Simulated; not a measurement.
# CO2, revPBE: a self-consistent calculation at fixed positions

Program: an electronic-structure code (development build), plane waves with its own PAW datasets. The system is an isolated atom, molecule or cluster in a periodic box.

## Input

Lengths are in Å, energies in eV and positions fractional. Keys for the starting density, mixing and convergence are left out.

```yaml
crystal:
  lattice:
    - [10.3746, 0.0, 0.0]
    - [0.0, 10.3746, 0.0]
    - [0.0, 0.0, 10.3746]
  atoms:
    - { symbol: C, position: [0.5, 0.5, 0.5] }
    - { symbol: O, position: [0.606255088, 0.5, 0.573712398] }
    - { symbol: O, position: [0.393744912, 0.5, 0.573712398] }
kpoints:
  mp_grid: { grid: [1, 1, 1], shift: [0.0, 0.0, 0.0] }
magnetization:
  spin_polarized: false
scf:
  occupations: { method: fermi_dirac }
  lower_state_search: "off"
hamiltonian:
  pseudopotentials: { kind: paw }
  xc: revpbe
basis:
  ecutwfc: 420
```

## Result

- Free energy: -1384.0853 eV per cell, -461.3618 eV per atom (its zero depends on the PAW datasets)
- Energy extrapolated to zero smearing: -1384.0601 eV per cell
- Valence electrons: 16
- k-points at the start of the run: 1
- Spin: not polarised

Electrons near each atom are the smooth valence density's integral over a sphere (radii in Å: C 1.06, O 0.95). The spheres may overlap, only waves up to 11 Å⁻¹ are summed, and the values aren't ionic charges.

| Atom | Electrons |
|---|---|
| C 1 | 4.48 |
| O 2 | 5.63 |
| O 3 | 5.63 |

Long-wave Fourier components of the smooth valence density, as its integral over the cell times exp(-iG·r), in electrons:

| h k l | d, Å | Re | Im |
|---|---|---|---|
| 0 0 1 | 10.375 | -14.2 | 5.34 |
| 0 1 0 | 10.375 | -15.4 | 0.00 |
| 1 0 0 | 10.375 | -12.8 | 0.00 |
| 0 1 1 | 7.336 | 13.7 | -5.17 |
| 0 1 -1 | 7.336 | 13.7 | 5.17 |
| 1 0 1 | 7.336 | 11.4 | -4.06 |
| 1 0 -1 | 7.336 | 11.4 | 4.06 |
| 1 1 0 | 7.336 | 12.3 | 0.00 |
| 1 -1 0 | 7.336 | 12.3 | 0.00 |
| 1 1 1 | 5.990 | -11.0 | 3.93 |
| 1 1 -1 | 5.990 | -11.0 | -3.93 |
| 1 -1 1 | 5.990 | -11.0 | 3.93 |
| 1 -1 -1 | 5.990 | -11.0 | -3.93 |
| 0 0 2 | 5.187 | 9.63 | -8.76 |

This state isn't known to be the ground state.
